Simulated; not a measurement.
# YBr6LiCs2, r2SCAN: a self-consistent calculation at fixed positions

Program: an electronic-structure code (development build), plane waves with its own PAW datasets. The cell is a known structure type with other elements put in, at an estimated volume. It was generated, and needn't be a real material.

## Input

Lengths are in Å, energies in eV and positions fractional. Keys for the starting density, mixing and convergence are left out.

```yaml
crystal:
  lattice:
    - [0.0, 5.427918, 5.427918]
    - [5.427918, 0.0, 5.427918]
    - [5.427918, 5.427918, 0.0]
  atoms:
    - { symbol: "Y", position: [0.0, 0.0, 0.0] }
    - { symbol: Br, position: [0.74954, 0.25046, 0.25046] }
    - { symbol: Br, position: [0.25046, 0.74954, 0.25046] }
    - { symbol: Br, position: [0.25046, 0.74954, 0.74954] }
    - { symbol: Br, position: [0.74954, 0.25046, 0.74954] }
    - { symbol: Br, position: [0.25046, 0.25046, 0.74954] }
    - { symbol: Br, position: [0.74954, 0.74954, 0.25046] }
    - { symbol: Li, position: [0.5, 0.5, 0.5] }
    - { symbol: Cs, position: [0.25, 0.25, 0.25] }
    - { symbol: Cs, position: [0.75, 0.75, 0.75] }
kpoints:
  mp_grid: { grid: [3, 3, 3], shift: [0.0, 0.0, 0.0] }
magnetization:
  spin_polarized: false
scf:
  occupations: { method: fermi_dirac }
  lower_state_search: "off"
hamiltonian:
  pseudopotentials: { kind: paw }
  xc: r2scan
basis:
  ecutwfc: 500
```

## Result

- Free energy: -32214.6781 eV per cell, -3221.4678 eV per atom (its zero depends on the PAW datasets)
- Energy extrapolated to zero smearing: -32214.6781 eV per cell
- Valence electrons: 74
- k-points at the start of the run: 4
- Spin: not polarised

Electrons near each atom are the smooth valence density's integral over a sphere (radii in Å: Y 1.40, Br 1.40, Li 1.40, Cs 1.40). The spheres may overlap, only waves up to 11 Å⁻¹ are summed, and the values aren't ionic charges.

| Atom | Electrons |
|---|---|
| Y 1 | 8.86 |
| Br 2 | 6.17 |
| Br 3 | 6.17 |
| Br 4 | 6.17 |
| Br 5 | 6.17 |
| Br 6 | 6.17 |
| Br 7 | 6.17 |
| Li 8 | 2.53 |
| Cs 9 | 6.68 |
| Cs 10 | 6.68 |

Long-wave Fourier components of the smooth valence density, as the integral over the cell of the density times exp(-iG·r), in electrons:

| h k l | d, Å | Re | Im |
|---|---|---|---|
| 0 0 1 | 6.268 | 6.21 | 0.00 |
| 0 1 0 | 6.268 | 6.21 | 0.00 |
| 1 0 0 | 6.268 | 6.21 | 0.00 |
| 1 1 1 | 6.268 | 6.21 | 0.00 |
| 0 1 1 | 5.428 | 9.12 | 0.00 |
| 1 0 1 | 5.428 | 9.12 | 0.00 |
| 1 1 0 | 5.428 | 9.12 | 0.00 |
| 0 1 -1 | 3.838 | 9.05 | 0.00 |
| 1 0 -1 | 3.838 | 9.05 | 0.00 |
| 1 1 2 | 3.838 | 9.05 | 0.00 |
| 1 2 1 | 3.838 | 9.05 | 0.00 |
| 1 -1 0 | 3.838 | 9.05 | 0.00 |
| 2 1 1 | 3.838 | 9.05 | 0.00 |
| 0 1 2 | 3.273 | 3.84 | 0.00 |

This state isn't known to be the ground state.
